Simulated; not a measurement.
# Rb4Al3BeF16, PBE: a self-consistent calculation at fixed positions

Program: an electronic-structure code (development build), plane waves with its own PAW datasets. The cell is a crystal's, with a point defect. It was generated, and needn't be a real material.

## Input

Lengths are in Å, energies in eV and positions fractional. Keys for the starting density, mixing and convergence are left out.

```yaml
crystal:
  lattice:
    - [10.179397, -0.018017, 0.025446]
    - [-0.009008, 5.081896, 0.017347]
    - [0.01558, 0.021243, 6.226653]
  atoms:
    - { symbol: Rb, position: [0.996486, 0.495704, 0.492167] }
    - { symbol: Rb, position: [0.497838, 0.49758, 0.49514] }
    - { symbol: Rb, position: [0.245129, 0.009184, 0.491373] }
    - { symbol: Rb, position: [0.750638, 0.008736, 0.511079] }
    - { symbol: Al, position: [0.000288, 0.995209, 0.998919] }
    - { symbol: Al, position: [0.500191, 0.992667, 0.010504] }
    - { symbol: Be, position: [0.245676, 0.501942, 0.99005] }
    - { symbol: Al, position: [0.75097, 0.490803, 0.001795] }
    - { symbol: F, position: [0.140251, 0.22978, 0.00973] }
    - { symbol: F, position: [0.64232, 0.209975, 0.991906] }
    - { symbol: F, position: [0.389459, 0.272405, 0.004237] }
    - { symbol: F, position: [0.88825, 0.277934, 0.99926] }
    - { symbol: F, position: [0.369903, 0.766027, 0.001879] }
    - { symbol: F, position: [0.859805, 0.784238, 0.002724] }
    - { symbol: F, position: [0.107584, 0.721335, 0.999901] }
    - { symbol: F, position: [0.605654, 0.708051, 0.003185] }
    - { symbol: F, position: [0.996535, 0.000109, 0.273371] }
    - { symbol: F, position: [0.502416, 0.996197, 0.27647] }
    - { symbol: F, position: [0.254499, 0.507485, 0.721912] }
    - { symbol: F, position: [0.750866, 0.500944, 0.722761] }
    - { symbol: F, position: [0.997032, 0.002411, 0.733893] }
    - { symbol: F, position: [0.505337, 0.007157, 0.728379] }
    - { symbol: F, position: [0.256188, 0.493305, 0.269675] }
    - { symbol: F, position: [0.752619, 0.498381, 0.278414] }
kpoints:
  mp_grid: { grid: [2, 4, 3], shift: [0.5, 0.5, 0.5] }
magnetization:
  spin_polarized: false
scf:
  occupations: { method: fermi_dirac }
  lower_state_search: "off"
hamiltonian:
  pseudopotentials: { kind: paw }
  xc: pbe
basis:
  ecutwfc: 420
```

## Result

- Free energy: -27737.3575 eV per cell, -1155.7232 eV per atom (its zero depends on the PAW datasets)
- Energy extrapolated to zero smearing: -27737.2163 eV per cell
- Valence electrons: 159
- k-points at the start of the run: 12
- Spin: not polarised

Electrons near each atom are the smooth valence density's integral over a sphere (radii in Å: Rb 1.40, Al 1.40, Be 1.31, F 0.96). The spheres may overlap, only waves up to 11 Å⁻¹ are summed, and the values aren't ionic charges.

| Atom | Electrons |
|---|---|
| Rb 1 | 7.47 |
| Rb 2 | 7.47 |
| Rb 3 | 7.46 |
| Rb 4 | 7.47 |
| Al 5 | 5.61 |
| Al 6 | 5.54 |
| Be 7 | 3.44 |
| Al 8 | 5.08 |
| F 9 | 6.75 |
| F 10 | 6.83 |
| F 11 | 6.72 |
| F 12 | 6.84 |
| F 13 | 6.76 |
| F 14 | 6.83 |
| F 15 | 6.78 |
| F 16 | 6.82 |
| F 17 | 6.79 |
| F 18 | 6.81 |
| F 19 | 6.69 |
| F 20 | 6.79 |
| F 21 | 6.81 |
| F 22 | 6.76 |
| F 23 | 6.65 |
| F 24 | 6.79 |

Long-wave Fourier components of the smooth valence density, as its integral over the cell times exp(-iG·r), in electrons:

| h k l | d, Å | Re | Im |
|---|---|---|---|
| 1 0 0 | 10.179 | -0.32 | 1.79 |
| 0 0 1 | 6.226 | 23.5 | -1.00 |
| 1 0 1 | 5.324 | -1.57 | 0.01 |
| 1 0 -1 | 5.300 | 1.37 | 0.48 |
| 2 0 0 | 5.090 | 1.36 | 1.41 |
| 0 1 0 | 5.082 | -0.03 | -1.29 |
| 1 -1 0 | 4.553 | 0.66 | 1.38 |
| 1 1 0 | 4.540 | 0.74 | 0.39 |
| 2 0 1 | 3.950 | 2.37 | -0.58 |
| 0 1 1 | 3.950 | 0.41 | 1.41 |
| 2 0 -1 | 3.931 | 1.05 | 0.58 |
| 0 1 -1 | 3.924 | 0.50 | 0.29 |
| 1 1 1 | 3.683 | -1.29 | 1.72 |
| 1 -1 -1 | 3.682 | 0.46 | 2.34 |

This state isn't known to be the ground state.
